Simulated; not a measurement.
# Fe2Se2, a composed functional: a self-consistent calculation at fixed positions

Program: an electronic-structure code (development build), plane waves with its own PAW datasets. The cell is a known structure type with other elements put in, at an estimated volume. It was generated, and needn't be a real material.

## Input

Lengths are in Å, energies in eV and positions fractional. Keys for the starting density, mixing and convergence are left out.

```yaml
crystal:
  lattice:
    - [1.938543, 3.357654, 0.0]
    - [-1.938543, 3.357654, 0.0]
    - [0.0, 0.0, 6.361149]
  atoms:
    - { symbol: Fe, position: [0.33333, 0.33334, 0.0], spin: 4.0 }
    - { symbol: Fe, position: [0.66666, 0.66667, 0.5], spin: -4.0 }
    - { symbol: Se, position: [0.33333, 0.33334, 0.385], spin: 0.0 }
    - { symbol: Se, position: [0.66666, 0.66667, 0.885], spin: 0.0 }
kpoints:
  mp_grid: { grid: [5, 5, 3], shift: [0, 0, 0] }
magnetization:
  spin_polarized: true
scf:
  occupations: { method: methfessel_paxton, width: 0.2455 }
hamiltonian:
  pseudopotentials: { kind: paw }
  xc: { preset: r2scan0, exx: 0.266 }
basis:
  ecutwfc: 500
```

## Result

- Free energy: -19924.5622 eV per cell, -4981.1406 eV per atom (its zero depends on the PAW datasets)
- Energy extrapolated to zero smearing: -19924.5622 eV per cell
- Valence electrons: 64
- k-points at the start of the run: 12
- Spin: collinear
- Total spin moment of the cell: about 0.0 μB

Electrons near each atom are the smooth valence density's integral over a sphere (radii in Å: Fe 1.40, Se 1.40). The spheres may overlap, only waves up to 11 Å⁻¹ are summed, and the values aren't ionic charges. The spin moments are the program's own, from other spheres that don't overlap.

| Atom | Electrons | Spin moment, μB |
|---|---|---|
| Fe 1 | 15.44 | 3.46 |
| Fe 2 | 15.44 | -3.46 |
| Se 3 | 15.44 | -0.04 |
| Se 4 | 15.44 | 0.04 |

Long-wave Fourier components of the smooth valence density, as the integral over the cell of the density times exp(-iG·r), in electrons:

| h k l | d, Å | Re | Im |
|---|---|---|---|
| 1 0 0 | 3.358 | -23.8 | 0.00 |
| 0 1 0 | 3.358 | -23.7 | 0.00 |
| 1 1 0 | 3.358 | -23.7 | 0.00 |
| 0 0 2 | 3.181 | 26.2 | 22.6 |
| 0 1 1 | 2.969 | -12.5 | -5.34 |
| 0 1 -1 | 2.969 | 12.5 | -5.34 |
| 1 0 1 | 2.969 | -12.4 | -5.42 |
| 1 0 -1 | 2.969 | 12.4 | -5.42 |
| 1 1 1 | 2.969 | 12.5 | 5.34 |
| 1 1 -1 | 2.969 | -12.5 | 5.34 |
| 1 0 2 | 2.309 | -10.7 | -8.64 |
| 1 0 -2 | 2.309 | -10.7 | 8.64 |
| 0 1 2 | 2.309 | -10.7 | -8.91 |
| 0 1 -2 | 2.309 | -10.7 | 8.91 |

This state isn't known to be the ground state.
